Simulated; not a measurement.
# Ti2Ni2, a composed functional: a self-consistent calculation at fixed positions

Program: an electronic-structure code (development build), plane waves with its own PAW datasets. The cell matches entry 9016342 of the Crystallography Open Database, at 0.964 times its volume per atom.

## Input

Lengths are in Å, energies in eV and positions fractional. Keys for the starting density, mixing and convergence are left out.

```yaml
crystal:
  lattice:
    - [2.85382236, 0.0, 0.0]
    - [-0.49251004, 4.05268653, 0.0]
    - [0.0, 0.0, 4.57506422]
  atoms:
    - { symbol: Ti, position: [0.564, 0.2942, 0.25] }
    - { symbol: Ti, position: [0.436, 0.7058, 0.75] }
    - { symbol: Ni, position: [0.9669, 0.8229, 0.75] }
    - { symbol: Ni, position: [0.0331, 0.1771, 0.25] }
kpoints:
  mp_grid: { grid: [6, 5, 4], shift: [0.0, 0.0, 0.0] }
magnetization:
  spin_polarized: false
scf:
  occupations: { method: gaussian, width: 0.1858 }
  lower_state_search: "off"
hamiltonian:
  pseudopotentials: { kind: paw }
  xc: { exchange: { b88: 0.16, rpbe: 0.84 }, correlation: pbe }
basis:
  ecutwfc: 420
```

## Result

- Free energy: -16668.3634 eV per cell, -4167.0908 eV per atom (its zero depends on the PAW datasets)
- Energy extrapolated to zero smearing: -16668.3328 eV per cell
- Valence electrons: 60
- k-points at the start of the run: 48
- Spin: not polarised

Electrons near each atom are the smooth valence density's integral over a sphere (radii in Å: Ti 1.40, Ni 1.38). The spheres may overlap, only waves up to 11 Å⁻¹ are summed, and the values aren't ionic charges.

| Atom | Electrons |
|---|---|
| Ti 1 | 20.61 |
| Ti 2 | 20.61 |
| Ni 3 | 23.47 |
| Ni 4 | 23.47 |

Long-wave Fourier components of the smooth valence density, as its integral over the cell times exp(-iG·r), in electrons:

| h k l | d, Å | Re | Im |
|---|---|---|---|
| 0 1 0 | 4.053 | 8.55 | 0.00 |
| 0 1 1 | 3.034 | -39.0 | 0.00 |
| 0 1 -1 | 3.034 | 39.0 | 0.00 |
| 1 0 0 | 2.833 | 12.9 | 0.00 |
| 1 -1 0 | 2.466 | 13.5 | 0.00 |
| 1 0 1 | 2.409 | -0.19 | 0.00 |
| 1 0 -1 | 2.409 | 0.19 | 0.00 |
| 0 0 2 | 2.288 | -35.0 | 0.00 |
| 1 1 0 | 2.201 | 12.6 | 0.00 |
| 1 -1 1 | 2.171 | 6.83 | 0.00 |
| 1 -1 -1 | 2.171 | -6.83 | 0.00 |
| 0 2 0 | 2.026 | -22.0 | 0.00 |
| 0 1 2 | 1.992 | -6.52 | 0.00 |
| 0 1 -2 | 1.992 | -6.52 | 0.00 |

This state isn't known to be the ground state.
